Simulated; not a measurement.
# Ce2Si2Rh2, r2SCAN: a self-consistent calculation at fixed positions

Program: an electronic-structure code (development build), plane waves with its own PAW datasets. The cell is a known structure type with other elements put in, at an estimated volume. It was generated, and needn't be a real material.

## Input

Lengths are in Å, energies in eV and positions fractional. Keys for the starting density, mixing and convergence are left out.

```yaml
crystal:
  lattice:
    - [4.152622, 0.0, 0.0]
    - [0.0, 4.152622, 0.0]
    - [0.0, 0.0, 6.932353]
  atoms:
    - { symbol: Ce, position: [0.25, 0.25, 0.679] }
    - { symbol: Ce, position: [0.75, 0.75, 0.321] }
    - { symbol: Si, position: [0.25, 0.25, 0.175] }
    - { symbol: Si, position: [0.75, 0.75, 0.825] }
    - { symbol: Rh, position: [0.75, 0.25, 0.0] }
    - { symbol: Rh, position: [0.25, 0.75, 0.0] }
kpoints:
  mp_grid: { grid: [4, 4, 3], shift: [0.0, 0.0, 0.5] }
magnetization:
  spin_polarized: false
scf:
  occupations: { method: methfessel_paxton, width: 0.1018 }
  lower_state_search: standard
hamiltonian:
  pseudopotentials: { kind: paw }
  xc: r2scan
basis:
  ecutwfc: 500
```

## Result

- Free energy: -27293.1211 eV per cell, -4548.8535 eV per atom (its zero depends on the PAW datasets)
- Energy extrapolated to zero smearing: -27293.1159 eV per cell
- Valence electrons: 66
- k-points at the start of the run: 12
- Spin: not polarised

Electrons near each atom are the smooth valence density's integral over a sphere (radii in Å: Ce 1.40, Si 1.40, Rh 1.40). The spheres may overlap, only waves up to 11 Å⁻¹ are summed, and the values aren't ionic charges.

| Atom | Electrons |
|---|---|
| Ce 1 | 9.35 |
| Ce 2 | 9.35 |
| Si 3 | 3.79 |
| Si 4 | 3.79 |
| Rh 5 | 16.66 |
| Rh 6 | 16.66 |

Long-wave Fourier components of the smooth valence density, as its integral over the cell times exp(-iG·r), in electrons:

| h k l | d, Å | Re | Im |
|---|---|---|---|
| 0 0 1 | 6.932 | 25.4 | 0.00 |
| 0 1 1 | 3.562 | 7.63 | 0.00 |
| 0 1 -1 | 3.562 | -7.63 | 0.00 |
| 1 0 1 | 3.562 | 7.63 | 0.00 |
| 1 0 -1 | 3.562 | -7.63 | 0.00 |
| 0 0 2 | 3.466 | 14.6 | 0.00 |
| 1 1 0 | 2.936 | 10.4 | 0.00 |
| 1 -1 0 | 2.936 | -10.4 | 0.00 |
| 1 1 1 | 2.704 | 22.1 | 0.00 |
| 1 1 -1 | 2.704 | 22.1 | 0.00 |
| 1 -1 1 | 2.704 | -22.1 | 0.00 |
| 1 -1 -1 | 2.704 | -22.1 | 0.00 |
| 0 1 2 | 2.661 | -6.62 | 0.00 |
| 0 1 -2 | 2.661 | 6.62 | 0.00 |

This state isn't known to be the ground state.
